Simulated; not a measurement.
# Sb8Ni4, PBE with spin-orbit coupling: a self-consistent calculation at fixed positions

Program: an electronic-structure code (development build), plane waves with its own PAW datasets. The cell is a known structure type with other elements put in, at an estimated volume. It was generated, and needn't be a real material.

## Input

Lengths are in Å, energies in eV and positions fractional. Keys for the starting density, mixing and convergence are left out.

```yaml
crystal:
  lattice:
    - [6.586696, 0.0, 0.0]
    - [0.0, 6.530941, 0.0]
    - [-3.00348, 0.0, 5.940482]
  atoms:
    - { symbol: Sb, position: [0.16, 0.633, 0.373] }
    - { symbol: Sb, position: [0.84, 0.133, 0.127] }
    - { symbol: Sb, position: [0.84, 0.367, 0.627] }
    - { symbol: Sb, position: [0.16, 0.867, 0.873] }
    - { symbol: Sb, position: [0.35, 0.36, 0.173] }
    - { symbol: Sb, position: [0.65, 0.86, 0.327] }
    - { symbol: Sb, position: [0.65, 0.64, 0.827] }
    - { symbol: Sb, position: [0.35, 0.14, 0.673] }
    - { symbol: Ni, position: [0.277, 0.0, 0.288] }
    - { symbol: Ni, position: [0.723, 0.5, 0.212] }
    - { symbol: Ni, position: [0.723, 0.0, 0.712] }
    - { symbol: Ni, position: [0.277, 0.5, 0.788] }
kpoints:
  mp_grid: { grid: [3, 3, 3], shift: [0.5, 0.0, 0.5] }
magnetization:
  noncollinear: true
  spin_orbit: true
scf:
  occupations: { method: fermi_dirac }
hamiltonian:
  pseudopotentials: { kind: paw_fr }
  xc: pbe
basis:
  ecutwfc: 420
```

## Result

- Free energy: -75257.0123 eV per cell, -6271.4177 eV per atom (its zero depends on the PAW datasets)
- Energy extrapolated to zero smearing: -75256.9189 eV per cell
- Valence electrons: 192
- k-points at the start of the run: 10
- Spin: spinor wavefunctions, with every site's spin moment under 0.01 μB

Electrons near each atom are the smooth valence density's integral over a sphere (radii in Å: Sb 1.40, Ni 1.38). The spheres may overlap, only waves up to 11 Å⁻¹ are summed, and the values aren't ionic charges.

| Atom | Electrons |
|---|---|
| Sb 1 | 13.10 |
| Sb 2 | 13.10 |
| Sb 3 | 13.10 |
| Sb 4 | 13.10 |
| Sb 5 | 13.19 |
| Sb 6 | 13.19 |
| Sb 7 | 13.19 |
| Sb 8 | 13.19 |
| Ni 9 | 17.77 |
| Ni 10 | 17.77 |
| Ni 11 | 17.77 |
| Ni 12 | 17.77 |

Long-wave Fourier components of the smooth valence density, as the integral over the cell of the density times exp(-iG·r), in electrons:

| h k l | d, Å | Re | Im |
|---|---|---|---|
| 1 0 0 | 5.878 | -13.8 | 0.00 |
| 0 1 1 | 4.394 | -7.03 | 0.00 |
| 0 1 -1 | 4.394 | -7.03 | 0.00 |
| 1 1 0 | 4.369 | 0.13 | 0.00 |
| 1 -1 0 | 4.369 | -0.13 | 0.00 |
| 1 1 -1 | 4.269 | 42.5 | 0.00 |
| 1 -1 -1 | 4.269 | 42.5 | 0.00 |
| 1 0 -2 | 3.322 | -11.8 | 0.00 |
| 0 2 0 | 3.265 | 45.8 | 0.00 |
| 1 1 1 | 3.063 | -4.15 | 0.00 |
| 1 -1 1 | 3.063 | -4.15 | 0.00 |
| 0 0 2 | 2.970 | -69.1 | 0.00 |
| 1 1 -2 | 2.961 | 12.7 | 0.00 |
| 1 -1 -2 | 2.961 | -12.7 | 0.00 |

This state isn't known to be the ground state.
